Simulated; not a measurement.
# Pb2Mn2Yb, PBE: a self-consistent calculation at fixed positions

Program: an electronic-structure code (development build), plane waves with its own PAW datasets. The cell is a known structure type with other elements put in, then strained and with its atoms displaced. It was generated, and needn't be a real material.

## Input

Lengths are in Å, energies in eV and positions fractional. Keys for the starting density, mixing and convergence are left out.

```yaml
crystal:
  lattice:
    - [2.269351, 3.931975, 0.04]
    - [-2.247581, 3.919406, 0.027245]
    - [0.02102, 0.063978, 7.497226]
  atoms:
    - { symbol: Pb, position: [0.345096, 0.343353, 0.240722] }
    - { symbol: Pb, position: [0.687324, 0.660417, 0.750755] }
    - { symbol: Mn, position: [0.363931, 0.297118, 0.611487] }
    - { symbol: Mn, position: [0.746679, 0.648376, 0.369338] }
    - { symbol: Yb, position: [0.974838, 0.022567, 0.992685] }
kpoints:
  mp_grid: { grid: [5, 5, 3], shift: [0.0, 0.5, 0.0] }
magnetization:
  spin_polarized: false
scf:
  occupations: { method: fermi_dirac }
  lower_state_search: "off"
hamiltonian:
  pseudopotentials: { kind: paw }
  xc: pbe
basis:
  ecutwfc: 420
```

## Result

- Free energy: -45401.0502 eV per cell, -9080.2100 eV per atom (its zero depends on the PAW datasets)
- Energy extrapolated to zero smearing: -45400.8065 eV per cell
- Valence electrons: 82
- k-points at the start of the run: 38
- Spin: not polarised

Electrons near each atom are the smooth valence density's integral over a sphere (radii in Å: Pb 1.40, Mn 1.40, Yb 1.40). The spheres may overlap, only waves up to 11 Å⁻¹ are summed, and the values aren't ionic charges.

| Atom | Electrons |
|---|---|
| Pb 1 | 12.23 |
| Pb 2 | 12.19 |
| Mn 3 | 14.08 |
| Mn 4 | 14.13 |
| Yb 5 | 21.98 |

Long-wave Fourier components of the smooth valence density, as its integral over the cell times exp(-iG·r), in electrons:

| h k l | d, Å | Re | Im |
|---|---|---|---|
| 0 0 1 | 7.496 | 2.65 | -0.18 |
| 1 1 0 | 3.925 | -6.05 | 4.16 |
| 1 0 0 | 3.924 | 1.50 | 6.82 |
| 0 1 0 | 3.906 | -2.30 | -4.37 |
| 0 0 2 | 3.748 | 1.18 | 0.85 |
| 1 1 1 | 3.502 | 32.0 | -0.11 |
| 1 0 1 | 3.496 | 21.5 | -1.00 |
| 0 1 1 | 3.469 | 23.5 | 2.94 |
| 0 1 -1 | 3.459 | 24.9 | -4.60 |
| 1 0 -1 | 3.458 | 24.3 | 3.56 |
| 1 1 -1 | 3.453 | 24.2 | -3.62 |
| 1 1 2 | 2.734 | 36.4 | 0.45 |
| 1 0 2 | 2.729 | 2.68 | 7.74 |
| 0 1 2 | 2.709 | 5.03 | -5.60 |

This state isn't known to be the ground state.
